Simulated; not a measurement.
# Rb2Br6W, r2SCAN: a self-consistent calculation at fixed positions

Program: an electronic-structure code (development build), plane waves with its own PAW datasets. The cell is strained, with displaced atoms. It was generated, and needn't be a real material.

## Input

Lengths are in Å, energies in eV and positions fractional. Keys for the starting density, mixing and convergence are left out.

```yaml
crystal:
  lattice:
    - [0.031043, 5.311745, 5.310174]
    - [5.181236, 0.051381, 5.289836]
    - [5.203559, 5.31373, 0.029058]
  atoms:
    - { symbol: Rb, position: [0.210528, 0.255364, 0.284833] }
    - { symbol: Rb, position: [0.72997, 0.779317, 0.732047] }
    - { symbol: Br, position: [0.73661, 0.242362, 0.235822] }
    - { symbol: Br, position: [0.228345, 0.772835, 0.207001] }
    - { symbol: Br, position: [0.269618, 0.764194, 0.701234] }
    - { symbol: Br, position: [0.786871, 0.220456, 0.789297] }
    - { symbol: Br, position: [0.236054, 0.235957, 0.752527] }
    - { symbol: Br, position: [0.735374, 0.73686, 0.20624] }
    - { symbol: W, position: [0.996339, 0.965696, 0.977477] }
kpoints:
  mp_grid: { grid: [3, 3, 3], shift: [0.5, 0.5, 0.5] }
magnetization:
  spin_polarized: false
scf:
  occupations: { method: fermi_dirac }
  lower_state_search: "off"
hamiltonian:
  pseudopotentials: { kind: paw }
  xc: r2scan
basis:
  ecutwfc: 500
```

## Result

- Free energy: -33719.5318 eV per cell, -3746.6146 eV per atom (its zero depends on the PAW datasets)
- Energy extrapolated to zero smearing: -33719.3938 eV per cell
- Valence electrons: 74
- k-points at the start of the run: 14
- Spin: not polarised

Electrons near each atom are the smooth valence density's integral over a sphere (radii in Å: Rb 1.40, Br 1.40, W 1.40). The spheres may overlap, only waves up to 11 Å⁻¹ are summed, and the values aren't ionic charges.

| Atom | Electrons |
|---|---|
| Rb 1 | 7.45 |
| Rb 2 | 7.44 |
| Br 3 | 6.10 |
| Br 4 | 6.18 |
| Br 5 | 6.15 |
| Br 6 | 6.48 |
| Br 7 | 6.12 |
| Br 8 | 6.12 |
| W 9 | 12.55 |

Long-wave Fourier components of the smooth valence density, as its integral over the cell times exp(-iG·r), in electrons:

| h k l | d, Å | Re | Im |
|---|---|---|---|
| 1 1 1 | 6.104 | 13.5 | 3.66 |
| 0 0 1 | 6.060 | 12.4 | 1.66 |
| 1 0 0 | 6.055 | 13.3 | 0.28 |
| 0 1 0 | 6.025 | 15.0 | 2.32 |
| 1 0 1 | 5.287 | 9.12 | 4.57 |
| 1 1 0 | 5.285 | 7.96 | -0.96 |
| 0 1 1 | 5.177 | 7.36 | 6.67 |
| 2 1 1 | 3.755 | 11.8 | 4.21 |
| 0 1 -1 | 3.720 | 11.6 | -1.29 |
| 1 1 2 | 3.718 | 10.6 | 4.56 |
| 1 2 1 | 3.701 | 10.4 | 0.12 |
| 1 0 -1 | 3.695 | 10.9 | 2.89 |
| 1 -1 0 | 3.680 | 11.2 | 1.88 |
| 2 1 2 | 3.199 | -0.05 | 3.37 |

This state isn't known to be the ground state.
